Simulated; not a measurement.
# C4N2H4, a composed functional: a self-consistent calculation at fixed positions

Program: an electronic-structure code (development build), plane waves with its own PAW datasets. The system is an isolated atom, molecule or cluster in a periodic box.

## Input

Lengths are in Å, energies in eV and positions fractional. Keys for the starting density, mixing and convergence are left out.

```yaml
crystal:
  lattice:
    - [11.075627, 0.0, 0.0]
    - [0.0, 10.250468, 0.0]
    - [0.0, 0.0, 9.570455]
  atoms:
    - { symbol: C, position: [0.574256468, 0.611564918, 0.572637649] }
    - { symbol: C, position: [0.6053946, 0.487352237, 0.520017269] }
    - { symbol: C, position: [0.501897464, 0.429914956, 0.439201921] }
    - { symbol: C, position: [0.396571092, 0.486552703, 0.435283286] }
    - { symbol: "N", position: [0.374738352, 0.6118004, 0.497137407] }
    - { symbol: "N", position: [0.462155521, 0.657936678, 0.568428896] }
    - { symbol: H, position: [0.658739524, 0.640080743, 0.633631898] }
    - { symbol: H, position: [0.683421143, 0.435132058, 0.501157026] }
    - { symbol: H, position: [0.510354071, 0.342063322, 0.366368102] }
    - { symbol: H, position: [0.316578857, 0.447520356, 0.376931257] }
kpoints:
  mp_grid: { grid: [1, 1, 1], shift: [0.0, 0.0, 0.0] }
magnetization:
  spin_polarized: false
scf:
  occupations: { method: fermi_dirac }
  lower_state_search: "off"
hamiltonian:
  pseudopotentials: { kind: paw }
  xc: { exchange: r2scan, correlation: pbe }
total_charge: -1
basis:
  ecutwfc: 500
```

## Result

- Free energy: -1838.8685 eV per cell, -183.8869 eV per atom (its zero depends on the PAW datasets)
- Energy extrapolated to zero smearing: -1838.7570 eV per cell
- Valence electrons: 31
- k-points at the start of the run: 1
- Spin: not polarised

Electrons near each atom are the smooth valence density's integral over a sphere (radii in Å: C 1.06, N 1.02, H 0.66). The spheres may overlap, only waves up to 11 Å⁻¹ are summed, and the values aren't ionic charges.

| Atom | Electrons |
|---|---|
| C 1 | 4.78 |
| C 2 | 4.58 |
| C 3 | 4.67 |
| C 4 | 4.80 |
| N 5 | 5.53 |
| N 6 | 5.68 |
| H 7 | 0.82 |
| H 8 | 0.95 |
| H 9 | 0.82 |
| H 10 | 0.85 |

Long-wave Fourier components of the smooth valence density, as its integral over the cell times exp(-iG·r), in electrons:

| h k l | d, Å | Re | Im |
|---|---|---|---|
| 1 0 0 | 11.076 | -23.9 | -2.04 |
| 0 1 0 | 10.251 | -23.2 | 6.84 |
| 0 0 1 | 9.570 | -26.4 | 0.60 |
| 1 1 0 | 7.523 | 19.9 | -4.16 |
| 1 -1 0 | 7.523 | 16.5 | 6.88 |
| 1 0 1 | 7.242 | 18.4 | 1.33 |
| 1 0 -1 | 7.242 | 23.4 | 2.63 |
| 0 1 1 | 6.995 | 15.9 | -5.69 |
| 0 1 -1 | 6.995 | 25.0 | -6.71 |
| 1 1 1 | 5.915 | -11.7 | 3.22 |
| 1 1 -1 | 5.915 | -24.0 | 4.33 |
| 1 -1 1 | 5.915 | -15.7 | -6.19 |
| 1 -1 -1 | 5.915 | -12.4 | -6.09 |
| 2 0 0 | 5.538 | 10.5 | 2.80 |

This state isn't known to be the ground state.
